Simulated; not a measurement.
# GaNi2Nb, r2SCAN: a self-consistent calculation at fixed positions

Program: an electronic-structure code (development build), plane waves with its own PAW datasets. The cell is a known structure type with other elements put in, at an estimated volume. It was generated, and needn't be a real material.

## Input

Lengths are in Å, energies in eV and positions fractional. Keys for the starting density, mixing and convergence are left out.

```yaml
crystal:
  lattice:
    - [0.0, 2.992252, 2.992252]
    - [2.992252, 0.0, 2.992252]
    - [2.992252, 2.992252, 0.0]
  atoms:
    - { symbol: Ga, position: [0.0, 0.0, 0.0] }
    - { symbol: Ni, position: [0.25, 0.25, 0.25] }
    - { symbol: Ni, position: [0.75, 0.75, 0.75] }
    - { symbol: Nb, position: [0.5, 0.5, 0.5] }
kpoints:
  mp_grid: { grid: [5, 5, 5], shift: [0.0, 0.0, 0.0] }
magnetization:
  spin_polarized: false
scf:
  occupations: { method: fermi_dirac }
  lower_state_search: "off"
hamiltonian:
  pseudopotentials: { kind: paw }
  xc: r2scan
basis:
  ecutwfc: 500
```

## Result

- Free energy: -20045.9714 eV per cell, -5011.4929 eV per atom (its zero depends on the PAW datasets)
- Energy extrapolated to zero smearing: -20045.9482 eV per cell
- Valence electrons: 62
- k-points at the start of the run: 10
- Spin: not polarised

Electrons near each atom are the smooth valence density's integral over a sphere (radii in Å: Ga 1.40, Ni 1.38, Nb 1.40). The spheres may overlap, only waves up to 11 Å⁻¹ are summed, and the values aren't ionic charges.

| Atom | Electrons |
|---|---|
| Ga 1 | 12.46 |
| Ni 2 | 18.02 |
| Ni 3 | 18.02 |
| Nb 4 | 11.44 |

Long-wave Fourier components of the smooth valence density, as the integral over the cell of the density times exp(-iG·r), in electrons:

| h k l | d, Å | Re | Im |
|---|---|---|---|
| 0 0 1 | 3.455 | 2.01 | 0.00 |
| 0 1 0 | 3.455 | 2.01 | 0.00 |
| 1 0 0 | 3.455 | 2.01 | 0.00 |
| 1 1 1 | 3.455 | 2.01 | 0.00 |
| 0 1 1 | 2.992 | -11.5 | 0.00 |
| 1 0 1 | 2.992 | -11.5 | 0.00 |
| 1 1 0 | 2.992 | -11.5 | 0.00 |
| 0 1 -1 | 2.116 | 33.2 | 0.00 |
| 1 0 -1 | 2.116 | 33.2 | 0.00 |
| 1 1 2 | 2.116 | 33.2 | 0.00 |
| 1 2 1 | 2.116 | 33.2 | 0.00 |
| 1 -1 0 | 2.116 | 33.2 | 0.00 |
| 2 1 1 | 2.116 | 33.2 | 0.00 |
| 1 1 -1 | 1.804 | 3.41 | 0.00 |

This state isn't known to be the ground state. Spin polarisation was switched off, and a magnetic state may lie much lower.
